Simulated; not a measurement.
# V4As8, PBE: a self-consistent calculation at fixed positions

Program: an electronic-structure code (development build), plane waves with its own PAW datasets. The cell is a known structure type with other elements put in, then strained and with its atoms displaced. It was generated, and needn't be a real material.

## Input

Lengths are in Å, energies in eV and positions fractional. Keys for the starting density, mixing and convergence are left out.

```yaml
crystal:
  lattice:
    - [5.909396, -0.016448, -0.055402]
    - [-0.016448, 5.866487, -0.036931]
    - [-0.055402, -0.036931, 5.809653]
  atoms:
    - { symbol: V, position: [0.993892, 0.000669, 0.019422] }
    - { symbol: V, position: [0.493315, 0.983765, 0.49253] }
    - { symbol: V, position: [0.502533, 0.500985, 0.017868] }
    - { symbol: V, position: [0.010097, 0.465325, 0.510252] }
    - { symbol: As, position: [0.343187, 0.413721, 0.391384] }
    - { symbol: As, position: [0.127122, 0.617633, 0.860097] }
    - { symbol: As, position: [0.895747, 0.121244, 0.640265] }
    - { symbol: As, position: [0.620918, 0.893127, 0.142266] }
    - { symbol: As, position: [0.639053, 0.638657, 0.600622] }
    - { symbol: As, position: [0.898022, 0.378574, 0.121209] }
    - { symbol: As, position: [0.129348, 0.898046, 0.368388] }
    - { symbol: As, position: [0.394372, 0.097477, 0.862886] }
kpoints:
  mp_grid: { grid: [3, 3, 3], shift: [0.5, 0.0, 0.5] }
magnetization:
  spin_polarized: false
scf:
  occupations: { method: fermi_dirac }
  lower_state_search: "off"
hamiltonian:
  pseudopotentials: { kind: paw }
  xc: pbe
basis:
  ecutwfc: 420
```

## Result

- Free energy: -50494.2954 eV per cell, -4207.8580 eV per atom (its zero depends on the PAW datasets)
- Energy extrapolated to zero smearing: -50494.0152 eV per cell
- Valence electrons: 172
- k-points at the start of the run: 14
- Spin: not polarised

Electrons near each atom are the smooth valence density's integral over a sphere (radii in Å: V 1.40, As 1.40). The spheres may overlap, only waves up to 11 Å⁻¹ are summed, and the values aren't ionic charges.

| Atom | Electrons |
|---|---|
| V 1 | 12.65 |
| V 2 | 12.77 |
| V 3 | 12.26 |
| V 4 | 12.98 |
| As 5 | 14.49 |
| As 6 | 14.33 |
| As 7 | 14.38 |
| As 8 | 14.48 |
| As 9 | 14.29 |
| As 10 | 14.35 |
| As 11 | 14.41 |
| As 12 | 14.28 |

Long-wave Fourier components of the smooth valence density, as its integral over the cell times exp(-iG·r), in electrons:

| h k l | d, Å | Re | Im |
|---|---|---|---|
| 1 0 0 | 5.909 | 3.66 | -3.65 |
| 0 1 0 | 5.866 | 2.41 | 1.21 |
| 0 0 1 | 5.809 | -3.56 | -1.70 |
| 1 0 -1 | 4.182 | 0.50 | 1.92 |
| 1 -1 0 | 4.175 | -2.63 | 11.4 |
| 0 1 -1 | 4.154 | 0.72 | -1.28 |
| 1 1 0 | 4.151 | -3.99 | -5.44 |
| 1 0 1 | 4.103 | 0.35 | 4.57 |
| 0 1 1 | 4.101 | 3.98 | -2.08 |
| 1 1 -1 | 3.413 | 9.59 | 6.51 |
| 1 -1 -1 | 3.397 | -3.45 | -0.75 |
| 1 -1 1 | 3.383 | 3.16 | -8.39 |
| 1 1 1 | 3.342 | 5.79 | 2.39 |
| 2 0 0 | 2.954 | 34.7 | -1.62 |

This state isn't known to be the ground state.
